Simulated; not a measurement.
# HoS2Rb, PBE: a self-consistent calculation at fixed positions

Program: an electronic-structure code (development build), plane waves with its own PAW datasets. The cell matches entry 4030786 of the Crystallography Open Database, at 0.972 times its volume per atom.

## Input

Lengths are in Å, energies in eV and positions fractional. Keys for the starting density, mixing and convergence are left out.

```yaml
crystal:
  lattice:
    - [1.999591, 3.463388, 0.0]
    - [-1.999591, 3.463388, 0.0]
    - [0.0, -2.308926, 7.543336]
  atoms:
    - { symbol: Ho, position: [0.5, 0.5, 0.5] }
    - { symbol: S, position: [0.2309, 0.2309, 0.6927] }
    - { symbol: S, position: [0.7691, 0.7691, 0.3073] }
    - { symbol: Rb, position: [0.0, 0.0, 0.0] }
kpoints:
  mp_grid: { grid: [5, 5, 3], shift: [0.5, 0.5, 0.0] }
magnetization:
  spin_polarized: false
scf:
  occupations: { method: fermi_dirac }
  lower_state_search: "off"
hamiltonian:
  pseudopotentials: { kind: paw }
  xc: pbe
basis:
  ecutwfc: 420
```

## Result

- Free energy: -16395.1066 eV per cell, -4098.7767 eV per atom (its zero depends on the PAW datasets)
- Energy extrapolated to zero smearing: -16394.7694 eV per cell
- Valence electrons: 42
- k-points at the start of the run: 24
- Spin: not polarised

Electrons near each atom are the smooth valence density's integral over a sphere (radii in Å: Ho 1.40, S 1.32, Rb 1.40). The spheres may overlap, only waves up to 11 Å⁻¹ are summed, and the values aren't ionic charges.

| Atom | Electrons |
|---|---|
| Ho 1 | 18.92 |
| S 2 | 5.38 |
| S 3 | 5.38 |
| Rb 4 | 7.49 |

Long-wave Fourier components of the smooth valence density, as its integral over the cell times exp(-iG·r), in electrons:

| h k l | d, Å | Re | Im |
|---|---|---|---|
| 0 0 1 | 7.543 | -15.3 | 0.00 |
| 0 0 2 | 3.772 | 15.1 | 0.00 |
| 1 1 -1 | 3.424 | -8.98 | 0.00 |
| 0 1 0 | 3.424 | -8.98 | 0.00 |
| 1 0 0 | 3.424 | -8.98 | 0.00 |
| 0 1 -1 | 3.312 | 13.0 | 0.00 |
| 1 0 -1 | 3.312 | 13.0 | 0.00 |
| 1 1 0 | 3.312 | 13.0 | 0.00 |
| 0 1 1 | 2.954 | 22.2 | 0.00 |
| 1 0 1 | 2.954 | 22.2 | 0.00 |
| 1 1 -2 | 2.954 | 22.2 | 0.00 |
| 0 1 -2 | 2.751 | -6.48 | 0.00 |
| 1 0 -2 | 2.751 | -6.48 | 0.00 |
| 1 1 1 | 2.751 | -6.48 | 0.00 |

This state isn't known to be the ground state.
